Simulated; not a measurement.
# BaZn2Sn2, PBE: a self-consistent calculation at fixed positions

Program: an electronic-structure code (development build), plane waves with its own PAW datasets. The cell is a known structure type with other elements put in, then strained and with its atoms displaced. It was generated, and needn't be a real material.

## Input

Lengths are in Å, energies in eV and positions fractional. Keys for the starting density, mixing and convergence are left out.

```yaml
crystal:
  lattice:
    - [0.072833, 4.465808, -0.083954]
    - [4.529333, 0.072833, 0.065766]
    - [2.22349, 2.368372, -5.381808]
  atoms:
    - { symbol: Ba, position: [0.017676, 0.059026, 0.003581] }
    - { symbol: Zn, position: [0.743245, 0.317762, 0.503817] }
    - { symbol: Zn, position: [0.298794, 0.752062, 0.507627] }
    - { symbol: Sn, position: [0.319766, 0.367378, 0.280891] }
    - { symbol: Sn, position: [0.629613, 0.722185, 0.743968] }
kpoints:
  mp_grid: { grid: [5, 4, 4], shift: [0.5, 0.0, 0.0] }
magnetization:
  spin_polarized: false
scf:
  occupations: { method: fermi_dirac }
  lower_state_search: "off"
hamiltonian:
  pseudopotentials: { kind: paw }
  xc: pbe
basis:
  ecutwfc: 420
```

## Result

- Free energy: -24636.6051 eV per cell, -4927.3210 eV per atom (its zero depends on the PAW datasets)
- Energy extrapolated to zero smearing: -24636.5849 eV per cell
- Valence electrons: 62
- k-points at the start of the run: 42
- Spin: not polarised

Electrons near each atom are the smooth valence density's integral over a sphere (radii in Å: Ba 1.40, Zn 1.40, Sn 1.40). The spheres may overlap, only waves up to 11 Å⁻¹ are summed, and the values aren't ionic charges.

| Atom | Electrons |
|---|---|
| Ba 1 | 7.46 |
| Zn 2 | 11.59 |
| Zn 3 | 11.52 |
| Sn 4 | 12.56 |
| Sn 5 | 12.55 |

Long-wave Fourier components of the smooth valence density, as its integral over the cell times exp(-iG·r), in electrons:

| h k l | d, Å | Re | Im |
|---|---|---|---|
| 0 0 1 | 5.368 | -16.9 | 0.82 |
| 0 1 0 | 4.216 | -7.54 | 1.40 |
| 1 0 1 | 4.177 | -6.54 | -2.60 |
| 0 1 1 | 4.127 | -7.52 | 3.04 |
| 1 0 0 | 4.066 | -9.34 | -1.97 |
| 1 1 1 | 3.232 | 2.75 | 1.61 |
| 1 -1 0 | 3.126 | 2.62 | 6.68 |
| 0 1 -1 | 2.849 | 20.9 | -4.68 |
| 1 0 2 | 2.845 | 11.4 | 0.23 |
| 1 1 2 | 2.776 | 21.4 | -9.27 |
| 0 1 2 | 2.767 | 8.56 | -4.42 |
| 1 1 0 | 2.761 | 10.1 | -5.94 |
| 1 -1 1 | 2.759 | 14.0 | 0.05 |
| 1 0 -1 | 2.741 | 18.4 | 2.65 |

This state isn't known to be the ground state.
